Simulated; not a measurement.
# EuCr3, PBE: a self-consistent calculation at fixed positions

Program: an electronic-structure code (development build), plane waves with its own PAW datasets. The cell is a known structure type with other elements put in, at an estimated volume. It was generated, and needn't be a real material.

## Input

Lengths are in Å, energies in eV and positions fractional. Keys for the starting density, mixing and convergence are left out.

```yaml
crystal:
  lattice:
    - [4.1197548, 0.0, 0.0]
    - [0.0, 4.1197548, 0.0]
    - [0.0, 0.0, 4.1197548]
  atoms:
    - { symbol: Eu, position: [0.0, 0.0, 0.0], spin: 7.0 }
    - { symbol: Cr, position: [0.0, 0.5, 0.5], spin: -3.0 }
    - { symbol: Cr, position: [0.5, 0.0, 0.5], spin: 3.0 }
    - { symbol: Cr, position: [0.5, 0.5, 0.0], spin: -3.0 }
kpoints:
  mp_grid: { grid: [5, 5, 5], shift: [0.0, 0.0, 0.0] }
magnetization:
  spin_polarized: true
scf:
  occupations: { method: gaussian, width: 0.0772 }
hamiltonian:
  pseudopotentials: { kind: paw }
  xc: pbe
basis:
  ecutwfc: 420
```

## Result

- Free energy: -18896.2414 eV per cell, -4724.0603 eV per atom (its zero depends on the PAW datasets)
- Energy extrapolated to zero smearing: -18896.2349 eV per cell
- Valence electrons: 59
- k-points at the start of the run: 18
- Spin: collinear
- Total spin moment of the cell: about 3.1 μB

Electrons near each atom are the smooth valence density's integral over a sphere (radii in Å: Eu 1.40, Cr 1.40). The spheres may overlap, only waves up to 11 Å⁻¹ are summed, and the values aren't ionic charges. The spin moments are the program's own, from other spheres that don't overlap.

| Atom | Electrons | Spin moment, μB |
|---|---|---|
| Eu 1 | 15.14 | 6.43 |
| Cr 2 | 13.22 | -3.27 |
| Cr 3 | 13.20 | 3.27 |
| Cr 4 | 13.22 | -3.27 |

Long-wave Fourier components of the smooth valence density, as its integral over the cell times exp(-iG·r), in electrons:

| h k l | d, Å | Re | Im |
|---|---|---|---|
| 0 0 1 | 4.120 | 1.11 | 0.00 |
| 0 1 0 | 4.120 | 1.05 | 0.00 |
| 1 0 0 | 4.120 | 1.11 | 0.00 |
| 0 1 1 | 2.913 | 0.23 | 0.00 |
| 0 1 -1 | 2.913 | 0.23 | 0.00 |
| 1 0 1 | 2.913 | 0.22 | 0.00 |
| 1 0 -1 | 2.913 | 0.22 | 0.00 |
| 1 1 0 | 2.913 | 0.23 | 0.00 |
| 1 -1 0 | 2.913 | 0.23 | 0.00 |
| 1 1 1 | 2.378 | 31.0 | 0.00 |
| 1 1 -1 | 2.378 | 31.0 | 0.00 |
| 1 -1 1 | 2.378 | 31.0 | 0.00 |
| 1 -1 -1 | 2.378 | 31.0 | 0.00 |
| 0 0 2 | 2.060 | 26.8 | 0.00 |

This state isn't known to be the ground state.
